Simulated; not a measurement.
# Ni2Hg2, a composed functional: a self-consistent calculation at fixed positions

Program: an electronic-structure code (development build), plane waves with its own PAW datasets. The cell is strained, with displaced atoms. It was generated, and needn't be a real material.

## Input

Lengths are in Å, energies in eV and positions fractional. Keys for the starting density, mixing and convergence are left out.

```yaml
crystal:
  lattice:
    - [4.282515, -0.032582, -0.004802]
    - [-0.032582, 4.252926, -0.019572]
    - [-0.003573, -0.014563, 3.143886]
  atoms:
    - { symbol: Ni, position: [0.989288, 0.484636, 0.514193], spin: 2.0 }
    - { symbol: Ni, position: [0.477732, 0.032688, 0.509052], spin: 2.0 }
    - { symbol: Hg, position: [0.009588, 0.020516, 0.962844], spin: 0.0 }
    - { symbol: Hg, position: [0.482818, 0.480834, 0.994381], spin: 0.0 }
kpoints:
  mp_grid: { grid: [4, 4, 6], shift: [0, 0, 0] }
magnetization:
  spin_polarized: true
scf:
  occupations: { method: fermi_dirac, width: 0.0106 }
hamiltonian:
  pseudopotentials: { kind: paw }
  xc:
    exchange: pbe
    correlation: pbe
    exx: { coeff: 0.159, omega: 0.263 }
basis:
  ecutwfc: 420
```

## Result

- Free energy: -39306.4688 eV per cell, -9826.6172 eV per atom (its zero depends on the PAW datasets)
- Energy extrapolated to zero smearing: -39306.4684 eV per cell
- Valence electrons: 76
- k-points at the start of the run: 52
- Spin: collinear, with every site's spin moment under 0.01 μB

Electrons near each atom are the smooth valence density's integral over a sphere (radii in Å: Ni 1.38, Hg 1.40). The spheres may overlap, only waves up to 11 Å⁻¹ are summed, and the values aren't ionic charges.

| Atom | Electrons |
|---|---|
| Ni 1 | 17.81 |
| Ni 2 | 17.87 |
| Hg 3 | 18.91 |
| Hg 4 | 18.89 |

Long-wave Fourier components of the smooth valence density, as its integral over the cell times exp(-iG·r), in electrons:

| h k l | d, Å | Re | Im |
|---|---|---|---|
| 1 0 0 | 4.282 | 0.18 | -3.76 |
| 0 1 0 | 4.252 | -0.27 | -8.56 |
| 0 0 1 | 3.144 | -2.34 | 5.53 |
| 1 -1 0 | 3.041 | -1.51 | -3.57 |
| 1 1 0 | 2.995 | -2.76 | -0.86 |
| 0 1 -1 | 2.539 | -0.74 | -0.50 |
| 1 0 -1 | 2.537 | -0.52 | -3.35 |
| 1 0 1 | 2.531 | -0.09 | 1.64 |
| 0 1 1 | 2.517 | 0.50 | 2.81 |
| 1 -1 1 | 2.191 | 39.4 | 4.71 |
| 1 -1 -1 | 2.180 | 39.1 | 3.24 |
| 1 1 -1 | 2.177 | 38.8 | 0.82 |
| 1 1 1 | 2.159 | 39.3 | 2.11 |
| 2 0 0 | 2.141 | 38.6 | 5.38 |

This state isn't known to be the ground state.
